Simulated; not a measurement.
# Gd4Ag2, PBE: a self-consistent calculation at fixed positions

Program: an electronic-structure code (development build), plane waves with its own PAW datasets. The cell is a known structure type with other elements put in, at an estimated volume. It was generated, and needn't be a real material.

## Input

Lengths are in Å, energies in eV and positions fractional. Keys for the starting density, mixing and convergence are left out.

```yaml
crystal:
  lattice:
    - [0.0, 0.0, 5.748264]
    - [3.733322, -3.733322, 2.874132]
    - [3.733322, 3.733322, -2.874132]
  atoms:
    - { symbol: Gd, position: [0.6585, 0.5, 0.817] }
    - { symbol: Gd, position: [0.1585, 0.183, 0.5] }
    - { symbol: Gd, position: [0.3415, 0.5, 0.183] }
    - { symbol: Gd, position: [0.8415, 0.817, 0.5] }
    - { symbol: Ag, position: [0.25, 0.0, 0.0] }
    - { symbol: Ag, position: [0.75, 0.0, 0.0] }
kpoints:
  mp_grid: { grid: [4, 4, 4], shift: [0.0, 0.0, 0.0] }
magnetization:
  spin_polarized: false
scf:
  occupations: { method: fermi_dirac }
  lower_state_search: "off"
hamiltonian:
  pseudopotentials: { kind: paw }
  xc: pbe
basis:
  ecutwfc: 420
```

## Result

- Free energy: -52483.2201 eV per cell, -8747.2034 eV per atom (its zero depends on the PAW datasets)
- Energy extrapolated to zero smearing: -52481.5702 eV per cell
- Valence electrons: 110
- k-points at the start of the run: 13
- Spin: not polarised

Electrons near each atom are the smooth valence density's integral over a sphere (radii in Å: Gd 1.40, Ag 1.40). The spheres may overlap, only waves up to 11 Å⁻¹ are summed, and the values aren't ionic charges.

| Atom | Electrons |
|---|---|
| Gd 1 | 15.87 |
| Gd 2 | 15.87 |
| Gd 3 | 15.87 |
| Gd 4 | 15.87 |
| Ag 5 | 18.17 |
| Ag 6 | 18.17 |

Long-wave Fourier components of the smooth valence density, as its integral over the cell times exp(-iG·r), in electrons:

| h k l | d, Å | Re | Im |
|---|---|---|---|
| 0 0 1 | 5.280 | 15.6 | 0.00 |
| 0 1 0 | 5.280 | 15.6 | 0.00 |
| 0 1 1 | 3.733 | 8.75 | 0.00 |
| 0 1 -1 | 3.733 | 8.75 | 0.00 |
| 1 0 1 | 2.887 | -31.2 | 0.00 |
| 1 0 -2 | 2.887 | 31.2 | 0.00 |
| 1 1 1 | 2.887 | 31.2 | 0.00 |
| 1 1 -2 | 2.887 | -31.2 | 0.00 |
| 1 2 0 | 2.887 | -31.2 | 0.00 |
| 1 2 -1 | 2.887 | 31.2 | 0.00 |
| 1 -1 0 | 2.887 | 31.2 | 0.00 |
| 1 -1 -1 | 2.887 | -31.2 | 0.00 |
| 2 1 -1 | 2.874 | 16.2 | 0.00 |
| 0 0 2 | 2.640 | 28.9 | 0.00 |

This state isn't known to be the ground state.
